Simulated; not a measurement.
# Li2Se2, r2SCAN: a self-consistent calculation at fixed positions

Program: an electronic-structure code (development build), plane waves with its own PAW datasets. The cell is a known structure type with other elements put in, then strained and with its atoms displaced. It was generated, and needn't be a real material.

## Input

Lengths are in Å, energies in eV and positions fractional. Keys for the starting density, mixing and convergence are left out.

```yaml
crystal:
  lattice:
    - [4.480427, 0.003987, -0.003068]
    - [0.003987, 4.479039, -0.001483]
    - [-0.002626, -0.00127, 3.82305]
  atoms:
    - { symbol: Li, position: [0.502008, 0.489399, 0.019635] }
    - { symbol: Se, position: [0.97853, 0.493616, 0.498477] }
    - { symbol: Se, position: [0.514728, 0.00237, 0.488758] }
    - { symbol: Li, position: [0.00374, 0.002566, 0.006224] }
kpoints:
  mp_grid: { grid: [4, 4, 5], shift: [0.0, 0.0, 0.5] }
magnetization:
  spin_polarized: false
scf:
  occupations: { method: fermi_dirac, width: 0.1112 }
  lower_state_search: "off"
hamiltonian:
  pseudopotentials: { kind: paw }
  xc: r2scan
basis:
  ecutwfc: 500
```

## Result

- Free energy: -11369.6317 eV per cell, -2842.4079 eV per atom (its zero depends on the PAW datasets)
- Energy extrapolated to zero smearing: -11369.6063 eV per cell
- Valence electrons: 38
- k-points at the start of the run: 42
- Spin: not polarised

Electrons near each atom are the smooth valence density's integral over a sphere (radii in Å: Li 1.40, Se 1.40). The spheres may overlap, only waves up to 11 Å⁻¹ are summed, and the values aren't ionic charges.

| Atom | Electrons |
|---|---|
| Li 1 | 2.47 |
| Se 2 | 14.85 |
| Se 3 | 14.85 |
| Li 4 | 2.45 |

Long-wave Fourier components of the smooth valence density, as its integral over the cell times exp(-iG·r), in electrons:

| h k l | d, Å | Re | Im |
|---|---|---|---|
| 1 0 0 | 4.480 | -0.07 | 2.99 |
| 0 1 0 | 4.479 | 0.01 | -0.92 |
| 0 0 1 | 3.823 | -20.8 | -1.35 |
| 1 1 0 | 3.171 | -18.7 | -0.73 |
| 1 -1 0 | 3.165 | -18.8 | -0.36 |
| 1 0 -1 | 2.910 | -0.05 | -3.20 |
| 0 1 -1 | 2.909 | 0.07 | 0.92 |
| 0 1 1 | 2.907 | 0.00 | -0.06 |
| 1 0 1 | 2.906 | 0.12 | -1.60 |
| 1 1 -1 | 2.442 | 21.5 | 0.18 |
| 1 1 1 | 2.439 | 21.6 | 1.11 |
| 1 -1 -1 | 2.438 | 21.7 | -0.45 |
| 1 -1 1 | 2.437 | 21.7 | 0.49 |
| 2 0 0 | 2.240 | 20.1 | 0.60 |

This state isn't known to be the ground state.
